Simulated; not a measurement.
# Sr2CuO6Mo, PBE +U: a self-consistent calculation at fixed positions

Program: an electronic-structure code (development build), plane waves with its own PAW datasets. The cell is a known structure type with other elements put in, then strained and with its atoms displaced. It was generated, and needn't be a real material.

## Input

Lengths are in Å, energies in eV and positions fractional. Keys for the starting density, mixing and convergence are left out.

```yaml
crystal:
  lattice:
    - [0.036739, 5.519712, -0.001326]
    - [5.62652, 0.036739, -0.002715]
    - [2.833734, 2.779253, -4.201727]
  atoms:
    - { symbol: Sr, position: [0.766925, 0.253091, 0.498428] }
    - { symbol: Sr, position: [0.245749, 0.743403, 0.511152] }
    - { symbol: Cu, position: [0.007376, 0.002722, 0.991656], spin: 1.0 }
    - { symbol: O, position: [0.27681, 0.275424, 0.454814] }
    - { symbol: O, position: [0.733701, 0.724167, 0.560695] }
    - { symbol: Mo, position: [0.518248, 0.5071, 0.994781], spin: 2.0 }
    - { symbol: O, position: [0.209171, 0.281361, 0.007799] }
    - { symbol: O, position: [0.28104, 0.783154, 0.00277] }
    - { symbol: O, position: [0.786815, 0.722661, 0.995023] }
    - { symbol: O, position: [0.709148, 0.217363, 0.986096] }
kpoints:
  mp_grid: { grid: [4, 4, 4], shift: [0.0, 0.0, 0.0] }
magnetization:
  spin_polarized: true
scf:
  occupations: { method: fermi_dirac, width: 0.0237 }
hamiltonian:
  pseudopotentials: { kind: paw }
  xc: pbe
  hubbard:
    projectors: all-electron-ortho-atomic
    sites:
      - { species: Cu, l: d, u_eff: 5.79 }
      - { species: Mo, l: d, u_eff: 2.53 }
basis:
  ecutwfc: 420
```

## Result

- Free energy: -22076.4258 eV per cell, -2207.6426 eV per atom (its zero depends on the PAW datasets)
- Energy extrapolated to zero smearing: -22076.4258 eV per cell
- Valence electrons: 89
- k-points at the start of the run: 36
- Spin: collinear
- Total spin moment of the cell: about -1.0 μB

Electrons near each atom are the smooth valence density's integral over a sphere (radii in Å: Sr 1.40, Cu 1.40, O 0.95, Mo 1.40). The spheres may overlap, only waves up to 11 Å⁻¹ are summed, and the values aren't ionic charges. The spin moments are the program's own, from other spheres that don't overlap.

| Atom | Electrons | Spin moment, μB |
|---|---|---|
| Sr 1 | 8.01 | 0.00 |
| Sr 2 | 8.00 | 0.00 |
| Cu 3 | 18.83 | -0.68 |
| O 4 | 5.69 | 0.00 |
| O 5 | 5.75 | 0.00 |
| Mo 6 | 13.55 | -0.02 |
| O 7 | 5.66 | -0.08 |
| O 8 | 5.67 | -0.07 |
| O 9 | 5.71 | -0.05 |
| O 10 | 5.70 | -0.05 |

Long-wave Fourier components of the smooth valence density, as its integral over the cell times exp(-iG·r), in electrons:

| h k l | d, Å | Re | Im |
|---|---|---|---|
| 0 1 1 | 4.676 | 4.67 | 0.95 |
| 0 1 0 | 4.672 | 4.39 | 0.12 |
| 1 0 1 | 4.614 | 3.11 | 0.90 |
| 1 0 0 | 4.612 | 6.03 | 0.27 |
| 0 0 1 | 4.200 | 24.4 | 2.31 |
| 1 1 1 | 3.966 | 22.2 | -0.82 |
| 1 -1 0 | 3.914 | 22.5 | -0.94 |
| 1 1 2 | 2.885 | 20.6 | 1.08 |
| 1 1 0 | 2.882 | 20.7 | -1.80 |
| 1 -1 -1 | 2.864 | 20.5 | -1.89 |
| 1 -1 1 | 2.863 | 21.1 | -0.42 |
| 0 2 1 | 2.813 | 22.6 | -0.58 |
| 2 0 1 | 2.760 | 22.2 | -4.67 |
| 0 1 2 | 2.508 | 11.5 | 0.84 |

This state isn't known to be the ground state.
